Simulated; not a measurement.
# Nb4S8, PBEsol: a self-consistent calculation at fixed positions

Program: an electronic-structure code (development build), plane waves with its own PAW datasets. The cell is a known structure type with other elements put in, then strained and with its atoms displaced. It was generated, and needn't be a real material.

## Input

Lengths are in Å, energies in eV and positions fractional. Keys for the starting density, mixing and convergence are left out.

```yaml
crystal:
  lattice:
    - [1.59112, 2.695974, -0.010891]
    - [-1.629198, 2.717959, 0.043216]
    - [-0.402051, 0.138678, 23.303965]
  atoms:
    - { symbol: Nb, position: [0.341095, 0.338682, 0.627625] }
    - { symbol: Nb, position: [0.675978, 0.645559, 0.125059] }
    - { symbol: Nb, position: [0.331746, 0.31991, 0.881071] }
    - { symbol: Nb, position: [0.686533, 0.67735, 0.382263] }
    - { symbol: S, position: [0.983577, 0.006075, 0.180691] }
    - { symbol: S, position: [0.988572, 0.008532, 0.675378] }
    - { symbol: S, position: [0.350576, 0.32704, 0.310306] }
    - { symbol: S, position: [0.641867, 0.698474, 0.806322] }
    - { symbol: S, position: [0.2881, 0.376205, 0.445371] }
    - { symbol: S, position: [0.663253, 0.673482, 0.938668] }
    - { symbol: S, position: [0.004553, 0.994318, 0.050893] }
    - { symbol: S, position: [0.005063, 0.021633, 0.542647] }
kpoints:
  mp_grid: { grid: [6, 6, 1], shift: [0.0, 0.5, 0.0] }
magnetization:
  spin_polarized: false
scf:
  occupations: { method: cold, width: 0.0187 }
  lower_state_search: "off"
hamiltonian:
  pseudopotentials: { kind: paw }
  xc: pbesol
basis:
  ecutwfc: 420
```

## Result

- Free energy: -25069.4077 eV per cell, -2089.1173 eV per atom (its zero depends on the PAW datasets)
- Energy extrapolated to zero smearing: -25069.4074 eV per cell
- Valence electrons: 100
- k-points at the start of the run: 18
- Spin: not polarised

Electrons near each atom are the smooth valence density's integral over a sphere (radii in Å: Nb 1.40, S 1.32). The spheres may overlap, only waves up to 11 Å⁻¹ are summed, and the values aren't ionic charges.

| Atom | Electrons |
|---|---|
| Nb 1 | 12.23 |
| Nb 2 | 12.04 |
| Nb 3 | 11.94 |
| Nb 4 | 11.85 |
| S 5 | 5.87 |
| S 6 | 6.19 |
| S 7 | 5.40 |
| S 8 | 5.34 |
| S 9 | 5.68 |
| S 10 | 5.80 |
| S 11 | 5.37 |
| S 12 | 5.19 |

Long-wave Fourier components of the smooth valence density, as the integral over the cell of the density times exp(-iG·r), in electrons:

| h k l | d, Å | Re | Im |
|---|---|---|---|
| 0 0 1 | 23.293 | -0.41 | 0.12 |
| 0 0 2 | 11.646 | 4.09 | -0.13 |
| 0 0 3 | 7.764 | -0.75 | -0.61 |
| 0 0 4 | 5.823 | -38.8 | 4.61 |
| 0 0 5 | 4.659 | -1.71 | -1.21 |
| 0 0 6 | 3.882 | 1.88 | 2.28 |
| 0 0 7 | 3.328 | -2.87 | 0.28 |
| 0 0 8 | 2.912 | 8.10 | -11.1 |
| 0 1 0 | 2.783 | -7.93 | -0.29 |
| 0 1 1 | 2.775 | 10.2 | 4.83 |
| 0 1 -1 | 2.752 | -9.42 | 3.43 |
| 1 0 0 | 2.750 | -7.04 | 0.62 |
| 1 0 -1 | 2.739 | -11.1 | 5.83 |
| 0 1 2 | 2.729 | -1.09 | -6.85 |

This state isn't known to be the ground state.
